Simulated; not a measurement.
# EuPd5, PBE: a self-consistent calculation at fixed positions

Program: an electronic-structure code (development build), plane waves with its own PAW datasets. The cell is a known structure type with other elements put in, then strained and with its atoms displaced. It was generated, and needn't be a real material.

## Input

Lengths are in Å, energies in eV and positions fractional. Keys for the starting density, mixing and convergence are left out.

```yaml
crystal:
  lattice:
    - [2.628592, 4.52937, -0.010303]
    - [-2.614311, 4.521125, -0.012266]
    - [0.001611, -0.010694, 4.283996]
  atoms:
    - { symbol: Eu, position: [0.98202, 0.98097, 0.002172] }
    - { symbol: Pd, position: [0.493531, 0.492919, 0.550094] }
    - { symbol: Pd, position: [0.501378, 0.020441, 0.485857] }
    - { symbol: Pd, position: [0.009733, 0.518798, 0.468709] }
    - { symbol: Pd, position: [0.319361, 0.36233, 0.978832] }
    - { symbol: Pd, position: [0.707822, 0.650653, 0.044696] }
kpoints:
  mp_grid: { grid: [4, 4, 4], shift: [0.0, 0.5, 0.5] }
magnetization:
  spin_polarized: false
scf:
  occupations: { method: fermi_dirac }
  lower_state_search: "off"
hamiltonian:
  pseudopotentials: { kind: paw }
  xc: pbe
basis:
  ecutwfc: 420
```

## Result

- Free energy: -43624.7896 eV per cell, -7270.7983 eV per atom (its zero depends on the PAW datasets)
- Energy extrapolated to zero smearing: -43624.2821 eV per cell
- Valence electrons: 107
- k-points at the start of the run: 32
- Spin: not polarised

Electrons near each atom are the smooth valence density's integral over a sphere (radii in Å: Eu 1.40, Pd 1.40). The spheres may overlap, only waves up to 11 Å⁻¹ are summed, and the values aren't ionic charges.

| Atom | Electrons |
|---|---|
| Eu 1 | 14.76 |
| Pd 2 | 17.66 |
| Pd 3 | 17.54 |
| Pd 4 | 17.75 |
| Pd 5 | 17.69 |
| Pd 6 | 17.63 |

Long-wave Fourier components of the smooth valence density, as its integral over the cell times exp(-iG·r), in electrons:

| h k l | d, Å | Re | Im |
|---|---|---|---|
| 1 0 0 | 4.543 | -12.2 | 0.95 |
| 0 1 0 | 4.530 | -20.2 | 1.48 |
| 1 1 0 | 4.525 | -17.4 | 10.8 |
| 0 0 1 | 4.284 | -1.60 | -1.88 |
| 1 0 -1 | 3.120 | 8.75 | 7.47 |
| 1 1 -1 | 3.119 | 13.2 | -8.89 |
| 0 1 -1 | 3.118 | 2.37 | 3.82 |
| 1 0 1 | 3.114 | 18.1 | -2.36 |
| 0 1 1 | 3.108 | 10.8 | 0.49 |
| 1 1 1 | 3.103 | 5.70 | 7.80 |
| 1 -1 0 | 2.621 | 17.6 | -2.80 |
| 2 1 0 | 2.618 | 17.5 | -1.76 |
| 1 2 0 | 2.611 | 17.5 | -2.17 |
| 2 0 0 | 2.271 | 19.9 | 3.37 |

This state isn't known to be the ground state.
